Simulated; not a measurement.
# SnRb2I6, PBE: a self-consistent calculation at fixed positions

Program: an electronic-structure code (development build), plane waves with its own PAW datasets. The cell is strained, with displaced atoms. It was generated, and needn't be a real material.

## Input

Lengths are in Å, energies in eV and positions fractional. Keys for the starting density, mixing and convergence are left out.

```yaml
crystal:
  lattice:
    - [-0.138692, 5.609649, 5.622858]
    - [5.506877, -0.069011, 5.553176]
    - [5.492245, 5.525336, -0.054379]
  atoms:
    - { symbol: Sn, position: [0.005532, 0.997815, 0.999711] }
    - { symbol: Rb, position: [0.23318, 0.243218, 0.250844] }
    - { symbol: Rb, position: [0.757182, 0.723188, 0.780646] }
    - { symbol: I, position: [0.736847, 0.225883, 0.268136] }
    - { symbol: I, position: [0.251652, 0.759038, 0.252288] }
    - { symbol: I, position: [0.228618, 0.767048, 0.753986] }
    - { symbol: I, position: [0.758344, 0.264825, 0.759037] }
    - { symbol: I, position: [0.243628, 0.262733, 0.721113] }
    - { symbol: I, position: [0.744928, 0.770863, 0.254142] }
kpoints:
  mp_grid: { grid: [3, 3, 3], shift: [0.5, 0.0, 0.0] }
magnetization:
  spin_polarized: false
scf:
  occupations: { method: fermi_dirac }
  lower_state_search: "off"
hamiltonian:
  pseudopotentials: { kind: paw }
  xc: pbe
basis:
  ecutwfc: 420
```

## Result

- Free energy: -57643.1624 eV per cell, -6404.7958 eV per atom (its zero depends on the PAW datasets)
- Energy extrapolated to zero smearing: -57643.1532 eV per cell
- Valence electrons: 134
- k-points at the start of the run: 14
- Spin: not polarised

Electrons near each atom are the smooth valence density's integral over a sphere (radii in Å: Sn 1.40, Rb 1.40, I 1.40). The spheres may overlap, only waves up to 11 Å⁻¹ are summed, and the values aren't ionic charges.

| Atom | Electrons |
|---|---|
| Sn 1 | 12.32 |
| Rb 2 | 7.44 |
| Rb 3 | 7.43 |
| I 4 | 15.14 |
| I 5 | 15.14 |
| I 6 | 15.17 |
| I 7 | 15.15 |
| I 8 | 15.13 |
| I 9 | 15.16 |

Long-wave Fourier components of the smooth valence density, as the integral over the cell of the density times exp(-iG·r), in electrons:

| h k l | d, Å | Re | Im |
|---|---|---|---|
| 1 0 0 | 6.574 | 14.7 | -0.25 |
| 0 1 0 | 6.465 | 15.2 | 0.05 |
| 0 0 1 | 6.442 | 9.61 | -0.29 |
| 1 1 1 | 6.359 | 18.0 | -0.42 |
| 1 1 0 | 5.614 | 26.2 | 0.57 |
| 1 0 1 | 5.600 | 26.4 | 6.84 |
| 0 1 1 | 5.566 | 26.3 | -2.51 |
| 1 -1 0 | 4.003 | -4.04 | -1.06 |
| 1 0 -1 | 3.997 | -3.69 | -2.21 |
| 2 1 1 | 3.969 | -3.92 | 7.53 |
| 0 1 -1 | 3.960 | -4.45 | 10.1 |
| 1 2 1 | 3.910 | -3.84 | -3.39 |
| 1 1 2 | 3.895 | -4.59 | 5.73 |
| 2 1 0 | 3.414 | 7.00 | -1.19 |

This state isn't known to be the ground state.
